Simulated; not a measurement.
# Ag3Sm, r2SCAN: a self-consistent calculation at fixed positions

Program: an electronic-structure code (development build), plane waves with its own PAW datasets. The cell is a known structure type with other elements put in, then strained and with its atoms displaced. It was generated, and needn't be a real material.

## Input

Lengths are in Å, energies in eV and positions fractional. Keys for the starting density, mixing and convergence are left out.

```yaml
crystal:
  lattice:
    - [0.056873, 3.471968, 3.475825]
    - [3.497351, 0.06746, 3.465237]
    - [3.515465, 3.479495, 0.049345]
  atoms:
    - { symbol: Ag, position: [0.994356, 0.026388, 0.032674] }
    - { symbol: Sm, position: [0.51053, 0.48064, 0.492434] }
    - { symbol: Ag, position: [0.217639, 0.241446, 0.266437] }
    - { symbol: Ag, position: [0.752575, 0.75449, 0.752474] }
kpoints:
  mp_grid: { grid: [5, 5, 5], shift: [0.5, 0.5, 0.5] }
magnetization:
  spin_polarized: false
scf:
  occupations: { method: fermi_dirac }
  lower_state_search: standard
hamiltonian:
  pseudopotentials: { kind: paw }
  xc: r2scan
basis:
  ecutwfc: 500
```

## Result

- Free energy: -31065.3315 eV per cell, -7766.3329 eV per atom (its zero depends on the PAW datasets)
- Energy extrapolated to zero smearing: -31065.2379 eV per cell
- Valence electrons: 73
- k-points at the start of the run: 63
- Spin: not polarised

Electrons near each atom are the smooth valence density's integral over a sphere (radii in Å: Ag 1.40, Sm 1.40). The spheres may overlap, only waves up to 11 Å⁻¹ are summed, and the values aren't ionic charges.

| Atom | Electrons |
|---|---|
| Ag 1 | 18.10 |
| Sm 2 | 13.76 |
| Ag 3 | 18.17 |
| Ag 4 | 18.17 |

Long-wave Fourier components of the smooth valence density, as its integral over the cell times exp(-iG·r), in electrons:

| h k l | d, Å | Re | Im |
|---|---|---|---|
| 1 1 1 | 4.056 | 0.06 | -6.26 |
| 0 0 1 | 3.980 | 2.45 | -3.49 |
| 1 0 0 | 3.969 | 7.35 | 1.55 |
| 0 1 0 | 3.952 | 5.17 | -3.76 |
| 0 1 1 | 3.477 | -5.14 | -2.09 |
| 1 1 0 | 3.445 | -3.73 | -4.17 |
| 1 0 1 | 3.441 | -4.19 | -3.47 |
| 1 1 2 | 2.473 | 37.5 | -4.72 |
| 1 2 1 | 2.461 | 37.2 | -2.31 |
| 2 1 1 | 2.456 | 37.7 | 0.03 |
| 1 0 -1 | 2.434 | 37.6 | 4.91 |
| 1 -1 0 | 2.420 | 37.8 | 2.51 |
| 0 1 -1 | 2.414 | 38.0 | 2.42 |
| 1 2 2 | 2.115 | 3.25 | -7.38 |

This state isn't known to be the ground state.
